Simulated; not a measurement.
# AgC, PBE: a self-consistent calculation at fixed positions

Program: an electronic-structure code (development build), plane waves with its own PAW datasets. The cell is a known structure type with other elements put in, then strained and with its atoms displaced. It was generated, and needn't be a real material.

## Input

Lengths are in Å, energies in eV and positions fractional. Keys for the starting density, mixing and convergence are left out.

```yaml
crystal:
  lattice:
    - [3.573587, -0.009259, 0.009502]
    - [-0.009259, 3.607178, 0.017335]
    - [0.009502, 0.017335, 3.524911]
  atoms:
    - { symbol: Ag, position: [0.011172, 0.992636, 0.059462] }
    - { symbol: C, position: [0.462302, 0.53722, 0.536584] }
kpoints:
  mp_grid: { grid: [5, 5, 5], shift: [0.5, 0.0, 0.0] }
magnetization:
  spin_polarized: false
scf:
  occupations: { method: fermi_dirac }
  lower_state_search: "off"
hamiltonian:
  pseudopotentials: { kind: paw }
  xc: pbe
basis:
  ecutwfc: 420
```

## Result

- Free energy: -7834.7810 eV per cell, -3917.3905 eV per atom (its zero depends on the PAW datasets)
- Energy extrapolated to zero smearing: -7834.7473 eV per cell
- Valence electrons: 23
- k-points at the start of the run: 63
- Spin: not polarised

Electrons near each atom are the smooth valence density's integral over a sphere (radii in Å: Ag 1.40, C 1.06). The spheres may overlap, only waves up to 11 Å⁻¹ are summed, and the values aren't ionic charges.

| Atom | Electrons |
|---|---|
| Ag 1 | 17.68 |
| C 2 | 2.91 |

Long-wave Fourier components of the smooth valence density, as its integral over the cell times exp(-iG·r), in electrons:

| h k l | d, Å | Re | Im |
|---|---|---|---|
| 0 1 0 | 3.607 | 11.6 | 1.26 |
| 1 0 0 | 3.574 | 11.5 | -1.59 |
| 0 0 1 | 3.525 | 10.5 | -4.52 |
| 1 -1 0 | 2.545 | 12.4 | -0.56 |
| 0 1 1 | 2.533 | 11.9 | -4.26 |
| 1 1 0 | 2.532 | 12.6 | -0.26 |
| 1 0 1 | 2.516 | 11.5 | -4.69 |
| 0 1 -1 | 2.509 | 11.5 | 4.45 |
| 1 0 -1 | 2.503 | 11.8 | 3.96 |
| 1 1 1 | 2.067 | 7.08 | -3.17 |
| 1 -1 -1 | 2.067 | 7.70 | 1.56 |
| 1 -1 1 | 2.061 | 6.72 | -4.37 |
| 1 1 -1 | 2.046 | 7.16 | 2.74 |
| 0 2 0 | 1.804 | 7.89 | 0.33 |

This state isn't known to be the ground state.
